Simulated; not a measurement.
# Ba2ZnN2, a composed functional: a self-consistent calculation at fixed positions

Program: an electronic-structure code (development build), plane waves with its own PAW datasets. The cell matches entry 1005020 of the Crystallography Open Database, at 0.972 times its volume per atom.

## Input

Lengths are in Å, energies in eV and positions fractional. Keys for the starting density, mixing and convergence are left out.

```yaml
crystal:
  lattice:
    - [0.0, 4.112423, 0.0]
    - [4.112423, 0.0, 0.0]
    - [2.056212, 2.056212, -6.46528]
  atoms:
    - { symbol: Ba, position: [0.3443, 0.3443, 0.3114] }
    - { symbol: Ba, position: [0.6557, 0.6557, 0.6886] }
    - { symbol: Zn, position: [0.0, 0.0, 0.0] }
    - { symbol: "N", position: [0.1411, 0.1411, 0.7178] }
    - { symbol: "N", position: [0.8589, 0.8589, 0.2822] }
kpoints:
  mp_grid: { grid: [5, 5, 3], shift: [0.0, 0.0, 0.0] }
magnetization:
  spin_polarized: false
scf:
  occupations: { method: gaussian, width: 0.0664 }
  lower_state_search: "off"
hamiltonian:
  pseudopotentials: { kind: paw }
  xc: { exchange: r2scan, correlation: pbe }
basis:
  ecutwfc: 500
```

## Result

- Free energy: -16025.6110 eV per cell, -3205.1222 eV per atom (its zero depends on the PAW datasets)
- Energy extrapolated to zero smearing: -16025.6110 eV per cell
- Valence electrons: 42
- k-points at the start of the run: 24
- Spin: not polarised

Electrons near each atom are the smooth valence density's integral over a sphere (radii in Å: Ba 1.40, Zn 1.40, N 1.02). The spheres may overlap, only waves up to 11 Å⁻¹ are summed, and the values aren't ionic charges.

| Atom | Electrons |
|---|---|
| Ba 1 | 7.41 |
| Ba 2 | 7.41 |
| Zn 3 | 12.03 |
| N 4 | 4.80 |
| N 5 | 4.80 |

Long-wave Fourier components of the smooth valence density, as its integral over the cell times exp(-iG·r), in electrons:

| h k l | d, Å | Re | Im |
|---|---|---|---|
| 0 0 1 | 6.465 | 3.16 | 0.00 |
| 0 1 0 | 3.919 | 9.23 | 0.00 |
| 0 1 1 | 3.919 | 9.23 | 0.00 |
| 1 0 0 | 3.919 | 9.23 | 0.00 |
| 1 0 1 | 3.919 | 9.23 | 0.00 |
| 0 0 2 | 3.233 | -4.19 | 0.00 |
| 0 1 2 | 2.975 | 8.75 | 0.00 |
| 0 1 -1 | 2.975 | 8.75 | 0.00 |
| 1 0 2 | 2.975 | 8.75 | 0.00 |
| 1 0 -1 | 2.975 | 8.75 | 0.00 |
| 1 1 1 | 2.908 | 21.6 | 0.00 |
| 1 -1 0 | 2.908 | 21.6 | 0.00 |
| 1 1 0 | 2.652 | 4.50 | 0.00 |
| 1 1 2 | 2.652 | 4.50 | 0.00 |

This state isn't known to be the ground state.
